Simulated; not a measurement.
# Sn3Lu, a composed functional: a self-consistent calculation at fixed positions

Program: an electronic-structure code (development build), plane waves with its own PAW datasets. The cell is a known structure type with other elements put in, then strained and with its atoms displaced. It was generated, and needn't be a real material.

## Input

Lengths are in Å, energies in eV and positions fractional. Keys for the starting density, mixing and convergence are left out.

```yaml
crystal:
  lattice:
    - [4.693246, -0.00587, -0.012117]
    - [-0.00587, 4.718794, 0.014787]
    - [-0.012117, 0.014787, 4.705218]
  atoms:
    - { symbol: Sn, position: [0.032062, 0.445464, 0.473667] }
    - { symbol: Sn, position: [0.543879, 0.025022, 0.443472] }
    - { symbol: Sn, position: [0.467175, 0.540721, 0.966385] }
    - { symbol: Lu, position: [0.94948, 0.000775, 0.025458] }
kpoints:
  mp_grid: { grid: [4, 4, 4], shift: [0.5, 0.5, 0.0] }
magnetization:
  spin_polarized: false
scf:
  occupations: { method: fermi_dirac }
  lower_state_search: "off"
hamiltonian:
  pseudopotentials: { kind: paw }
  xc: { exchange: r2scan, correlation: pbesol }
basis:
  ecutwfc: 500
```

## Result

- Free energy: -32898.8995 eV per cell, -8224.7249 eV per atom (its zero depends on the PAW datasets)
- Energy extrapolated to zero smearing: -32898.8664 eV per cell
- Valence electrons: 67
- k-points at the start of the run: 32
- Spin: not polarised

Electrons near each atom are the smooth valence density's integral over a sphere (radii in Å: Sn 1.40, Lu 1.40). The spheres may overlap, only waves up to 11 Å⁻¹ are summed, and the values aren't ionic charges.

| Atom | Electrons |
|---|---|
| Sn 1 | 12.27 |
| Sn 2 | 12.31 |
| Sn 3 | 12.22 |
| Lu 4 | 22.86 |

Long-wave Fourier components of the smooth valence density, as the integral over the cell of the density times exp(-iG·r), in electrons:

| h k l | d, Å | Re | Im |
|---|---|---|---|
| 0 1 0 | 4.719 | 10.8 | -2.71 |
| 0 0 1 | 4.705 | 10.3 | -6.68 |
| 1 0 0 | 4.693 | 9.32 | 5.13 |
| 0 1 1 | 3.342 | 7.99 | -0.08 |
| 1 -1 0 | 3.332 | 8.65 | 15.4 |
| 1 0 -1 | 3.331 | 5.97 | 6.44 |
| 1 1 0 | 3.324 | 9.17 | 7.64 |
| 0 1 -1 | 3.321 | 10.9 | 12.8 |
| 1 0 1 | 3.314 | 9.71 | 0.25 |
| 1 -1 -1 | 2.729 | 33.8 | 1.13 |
| 1 1 1 | 2.716 | 37.8 | 5.30 |
| 1 1 -1 | 2.714 | 34.1 | 0.02 |
| 1 -1 1 | 2.709 | 35.8 | 6.22 |
| 0 2 0 | 2.359 | 31.2 | -1.24 |

This state isn't known to be the ground state.
